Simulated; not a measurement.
# SnK2Cl5Br, r2SCAN: a self-consistent calculation at fixed positions

Program: an electronic-structure code (development build), plane waves with its own PAW datasets. The cell is a crystal's, with a point defect. It was generated, and needn't be a real material.

## Input

Lengths are in Å, energies in eV and positions fractional. Keys for the starting density, mixing and convergence are left out.

```yaml
crystal:
  lattice:
    - [-0.048666, 4.892689, 4.935434]
    - [4.897707, -0.051785, 4.938553]
    - [4.927272, 4.925373, -0.08135]
  atoms:
    - { symbol: Sn, position: [0.995856, 0.99498, 0.007949] }
    - { symbol: K, position: [0.250724, 0.247009, 0.255572] }
    - { symbol: K, position: [0.744447, 0.751899, 0.755647] }
    - { symbol: Cl, position: [0.747776, 0.250793, 0.235967] }
    - { symbol: Cl, position: [0.239547, 0.754319, 0.251077] }
    - { symbol: Br, position: [0.257011, 0.76219, 0.745343] }
    - { symbol: Cl, position: [0.760161, 0.244488, 0.75655] }
    - { symbol: Cl, position: [0.245776, 0.248129, 0.759137] }
    - { symbol: Cl, position: [0.741349, 0.755515, 0.254843] }
kpoints:
  mp_grid: { grid: [3, 3, 3], shift: [0.5, 0.0, 0.0] }
magnetization:
  spin_polarized: false
scf:
  occupations: { method: fermi_dirac }
  lower_state_search: "off"
hamiltonian:
  pseudopotentials: { kind: paw }
  xc: r2scan
basis:
  ecutwfc: 500
```

## Result

- Free energy: -17348.6856 eV per cell, -1927.6317 eV per atom (its zero depends on the PAW datasets)
- Energy extrapolated to zero smearing: -17348.6856 eV per cell
- Valence electrons: 74
- k-points at the start of the run: 14
- Spin: not polarised

Electrons near each atom are the smooth valence density's integral over a sphere (radii in Å: Sn 1.40, K 1.40, Cl 1.28, Br 1.40). The spheres may overlap, only waves up to 11 Å⁻¹ are summed, and the values aren't ionic charges.

| Atom | Electrons |
|---|---|
| Sn 1 | 12.34 |
| K 2 | 7.79 |
| K 3 | 7.79 |
| Cl 4 | 6.26 |
| Cl 5 | 6.26 |
| Br 6 | 6.19 |
| Cl 7 | 6.27 |
| Cl 8 | 6.24 |
| Cl 9 | 6.25 |

Long-wave Fourier components of the smooth valence density, as its integral over the cell times exp(-iG·r), in electrons:

| h k l | d, Å | Re | Im |
|---|---|---|---|
| 0 0 1 | 5.770 | 12.3 | -0.83 |
| 0 1 0 | 5.725 | 12.8 | -0.02 |
| 1 0 0 | 5.720 | 11.5 | 0.59 |
| 1 1 1 | 5.646 | 13.1 | -0.26 |
| 1 1 0 | 4.977 | 7.57 | -0.46 |
| 0 1 1 | 4.936 | 8.45 | -0.78 |
| 1 0 1 | 4.934 | 7.65 | 0.71 |
| 0 1 -1 | 3.534 | 11.1 | -0.11 |
| 1 0 -1 | 3.533 | 12.3 | 1.33 |
| 1 -1 0 | 3.497 | 12.4 | 0.31 |
| 1 1 2 | 3.483 | 12.4 | -1.63 |
| 1 2 1 | 3.477 | 12.4 | 0.55 |
| 2 1 1 | 3.474 | 11.1 | 0.21 |
| 1 1 -1 | 3.023 | 7.58 | 1.48 |

This state isn't known to be the ground state.
